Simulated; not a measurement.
# Ni2N2, LDA +U with spin-orbit coupling: a self-consistent calculation at fixed positions

Program: an electronic-structure code (development build), plane waves with its own PAW datasets. The cell is a known structure type with other elements put in, at an estimated volume. It was generated, and needn't be a real material.

## Input

Lengths are in Å, energies in eV and positions fractional. Keys for the starting density, mixing and convergence are left out.

```yaml
crystal:
  lattice:
    - [2.25399364, 1.67703879, 0.0]
    - [2.25399364, -1.67703879, 0.0]
    - [0.73521485, 0.0, -4.88298439]
  atoms:
    - { symbol: Ni, position: [0.5, 0.0, 0.0], spin: 2, spin_axis: [0.14889, 0.0, -0.98885] }
    - { symbol: Ni, position: [0.0, 0.5, 0.5], spin: 2, spin_axis: [0.14889, 0.0, -0.98885] }
    - { symbol: "N", position: [0.4517, 0.5483, 0.75] }
    - { symbol: "N", position: [0.5483, 0.4517, 0.25] }
kpoints:
  mp_grid: { grid: [7, 7, 4], shift: [0.0, 0.0, 0.5] }
magnetization:
  noncollinear: true
  spin_orbit: true
scf:
  occupations: { method: methfessel_paxton, width: 0.2208 }
hamiltonian:
  pseudopotentials: { kind: paw_fr }
  xc: lda
  hubbard:
    projectors: all-electron-ortho-atomic
    sites: [{ species: Ni, l: d, u_eff: 3.87 }]
basis:
  ecutwfc: 420
```

## Result

- Free energy: -12288.8878 eV per cell, -3072.2219 eV per atom (its zero depends on the PAW datasets)
- Energy extrapolated to zero smearing: -12288.8884 eV per cell
- Valence electrons: 46
- k-points at the start of the run: 56
- Spin: spinor wavefunctions
- Total spin moment of the cell: about (0.9, 0.0, -0.3) μB

Electrons near each atom are the smooth valence density's integral over a sphere (radii in Å: Ni 1.38, N 1.02). The spheres may overlap, only waves up to 11 Å⁻¹ are summed, and the values aren't ionic charges. The spin moments are the program's own, under a smooth weight round each atom that overlaps its neighbours', so an atom can show some of a neighbour's spin and they needn't add up to the total.

| Atom | Electrons | Spin moment (x, y, z), μB |
|---|---|---|
| Ni 1 | 18.66 | 0.35, -0.01, -0.11 |
| Ni 2 | 18.66 | 0.35, 0.01, -0.11 |
| N 3 | 4.90 | 0.19, 0.00, -0.07 |
| N 4 | 4.90 | 0.19, 0.00, -0.07 |

Eigenvalues of the Hubbard occupation matrices (spin and orbital together):

- Ni 1 3d: 0.57 0.58 0.71 0.93 0.94 0.95 0.96 0.96 0.97 0.98
- Ni 2 3d: 0.57 0.58 0.71 0.93 0.94 0.95 0.96 0.96 0.97 0.98

Long-wave Fourier components of the smooth valence density, as its integral over the cell times exp(-iG·r), in electrons:

| h k l | d, Å | Re | Im |
|---|---|---|---|
| 0 1 0 | 2.680 | -5.70 | 0.00 |
| 1 0 0 | 2.680 | -5.70 | 0.00 |
| 0 1 1 | 2.444 | 22.6 | 0.00 |
| 1 0 1 | 2.444 | -22.6 | 0.00 |
| 0 0 2 | 2.442 | 18.8 | 0.00 |
| 0 1 -1 | 2.265 | 24.5 | 0.00 |
| 1 0 -1 | 2.265 | -24.5 | 0.00 |
| 1 1 0 | 2.229 | -18.0 | 0.00 |
| 0 1 2 | 1.891 | 3.47 | 0.00 |
| 1 0 2 | 1.891 | 3.47 | 0.00 |
| 1 1 2 | 1.784 | -22.1 | 0.00 |
| 0 1 -2 | 1.730 | 2.85 | 0.00 |
| 1 0 -2 | 1.730 | 2.85 | 0.00 |
| 1 -1 0 | 1.677 | -15.4 | 0.00 |

This state isn't known to be the ground state.
